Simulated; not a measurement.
# O6Ga2In2, PBE: a self-consistent calculation at fixed positions

Program: an electronic-structure code (development build), plane waves with its own PAW datasets. The cell is strained, with displaced atoms. It was generated, and needn't be a real material.

## Input

Lengths are in Å, energies in eV and positions fractional. Keys for the starting density, mixing and convergence are left out.

```yaml
crystal:
  lattice:
    - [1.668376, 2.845852, 0.038071]
    - [-1.584282, 2.7973, 0.009405]
    - [0.104262, 0.099696, 11.947551]
  atoms:
    - { symbol: O, position: [0.325486, 0.339107, 0.070107] }
    - { symbol: O, position: [0.688332, 0.631408, 0.599752] }
    - { symbol: O, position: [0.292116, 0.321027, 0.417172] }
    - { symbol: O, position: [0.570296, 0.715562, 0.924883] }
    - { symbol: O, position: [0.959039, 0.034188, 0.253529] }
    - { symbol: O, position: [0.013568, 0.998685, 0.746006] }
    - { symbol: Ga, position: [0.362406, 0.359599, 0.233423] }
    - { symbol: Ga, position: [0.642659, 0.624834, 0.758164] }
    - { symbol: In, position: [0.057166, 0.900082, 0.003951] }
    - { symbol: In, position: [0.966482, 0.9864, 0.491563] }
kpoints:
  mp_grid: { grid: [6, 6, 2], shift: [0.0, 0.5, 0.0] }
magnetization:
  spin_polarized: false
scf:
  occupations: { method: fermi_dirac }
  lower_state_search: "off"
hamiltonian:
  pseudopotentials: { kind: paw }
  xc: pbe
basis:
  ecutwfc: 420
```

## Result

- Free energy: -22162.9627 eV per cell, -2216.2963 eV per atom (its zero depends on the PAW datasets)
- Energy extrapolated to zero smearing: -22162.9610 eV per cell
- Valence electrons: 88
- k-points at the start of the run: 36
- Spin: not polarised

Electrons near each atom are the smooth valence density's integral over a sphere (radii in Å: O 0.95, Ga 1.40, In 1.40). The spheres may overlap, only waves up to 11 Å⁻¹ are summed, and the values aren't ionic charges.

| Atom | Electrons |
|---|---|
| O 1 | 5.94 |
| O 2 | 5.72 |
| O 3 | 5.77 |
| O 4 | 5.92 |
| O 5 | 5.82 |
| O 6 | 5.83 |
| Ga 7 | 13.11 |
| Ga 8 | 13.41 |
| In 9 | 12.90 |
| In 10 | 11.79 |

Long-wave Fourier components of the smooth valence density, as the integral over the cell of the density times exp(-iG·r), in electrons:

| h k l | d, Å | Re | Im |
|---|---|---|---|
| 0 0 1 | 11.945 | 2.32 | -0.13 |
| 0 0 2 | 5.973 | -0.51 | -0.91 |
| 0 0 3 | 3.982 | -0.23 | -2.62 |
| 0 0 4 | 2.986 | 32.4 | 3.77 |
| 1 0 0 | 2.854 | 2.58 | -2.28 |
| 1 1 0 | 2.820 | 11.6 | 2.14 |
| 1 0 1 | 2.790 | -23.1 | -7.28 |
| 0 1 0 | 2.781 | 1.74 | 3.08 |
| 1 0 -1 | 2.761 | 14.4 | -4.12 |
| 1 1 1 | 2.755 | 26.0 | 1.66 |
| 1 1 -1 | 2.735 | -23.6 | -0.52 |
| 0 1 -1 | 2.713 | 19.3 | 5.56 |
| 0 1 1 | 2.705 | -21.8 | 3.07 |
| 1 0 2 | 2.599 | 11.0 | -4.08 |

This state isn't known to be the ground state.
